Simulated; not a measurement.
# Cs2FeF6Na, PBE: a self-consistent calculation at fixed positions

Program: an electronic-structure code (development build), plane waves with its own PAW datasets. The cell is strained, with displaced atoms. It was generated, and needn't be a real material.

## Input

Lengths are in Å, energies in eV and positions fractional. Keys for the starting density, mixing and convergence are left out.

```yaml
crystal:
  lattice:
    - [-0.006406, 4.284164, 4.292987]
    - [4.373796, -0.057305, 4.343886]
    - [4.561491, 4.522758, -0.245]
  atoms:
    - { symbol: Cs, position: [0.230554, 0.26497, 0.24763] }
    - { symbol: Cs, position: [0.743586, 0.765064, 0.745289] }
    - { symbol: Fe, position: [0.003355, 0.001443, 0.98449] }
    - { symbol: F, position: [0.77412, 0.215334, 0.236019] }
    - { symbol: F, position: [0.204804, 0.817809, 0.204365] }
    - { symbol: F, position: [0.244324, 0.751932, 0.793393] }
    - { symbol: F, position: [0.774277, 0.203721, 0.804639] }
    - { symbol: F, position: [0.238129, 0.22235, 0.783581] }
    - { symbol: F, position: [0.791472, 0.763476, 0.213552] }
    - { symbol: Na, position: [0.490508, 0.525178, 0.479501] }
kpoints:
  mp_grid: { grid: [4, 4, 4], shift: [0.5, 0.5, 0.5] }
magnetization:
  spin_polarized: false
scf:
  occupations: { method: fermi_dirac }
  lower_state_search: "off"
hamiltonian:
  pseudopotentials: { kind: paw }
  xc: pbe
basis:
  ecutwfc: 420
```

## Result

- Free energy: -22166.1838 eV per cell, -2216.6184 eV per atom (its zero depends on the PAW datasets)
- Energy extrapolated to zero smearing: -22166.0534 eV per cell
- Valence electrons: 85
- k-points at the start of the run: 32
- Spin: not polarised

Electrons near each atom are the smooth valence density's integral over a sphere (radii in Å: Cs 1.40, Fe 1.40, F 0.96, Na 1.40). The spheres may overlap, only waves up to 11 Å⁻¹ are summed, and the values aren't ionic charges.

| Atom | Electrons |
|---|---|
| Cs 1 | 6.71 |
| Cs 2 | 6.71 |
| Fe 3 | 16.24 |
| F 4 | 6.66 |
| F 5 | 6.70 |
| F 6 | 6.67 |
| F 7 | 6.71 |
| F 8 | 6.67 |
| F 9 | 6.67 |
| Na 10 | 8.20 |

Long-wave Fourier components of the smooth valence density, as the integral over the cell of the density times exp(-iG·r), in electrons:

| h k l | d, Å | Re | Im |
|---|---|---|---|
| 0 0 1 | 5.394 | 15.3 | -0.02 |
| 0 1 0 | 5.102 | 13.9 | 1.00 |
| 1 0 0 | 5.022 | 12.7 | -0.80 |
| 1 1 1 | 5.013 | 11.4 | 0.40 |
| 0 1 1 | 4.465 | 23.2 | 1.05 |
| 1 1 0 | 4.431 | 23.2 | 0.14 |
| 1 0 1 | 4.422 | 24.4 | -2.04 |
| 0 1 -1 | 3.237 | 16.5 | -1.79 |
| 1 0 -1 | 3.212 | 14.9 | 0.30 |
| 1 1 2 | 3.204 | 15.7 | 4.92 |
| 1 -1 0 | 3.083 | 15.1 | 1.39 |
| 1 2 1 | 3.082 | 13.7 | -2.44 |
| 2 1 1 | 3.033 | 14.1 | 1.57 |
| 0 1 2 | 2.767 | 5.44 | 1.59 |

This state isn't known to be the ground state. Spin polarisation was switched off, and a magnetic state may lie much lower.
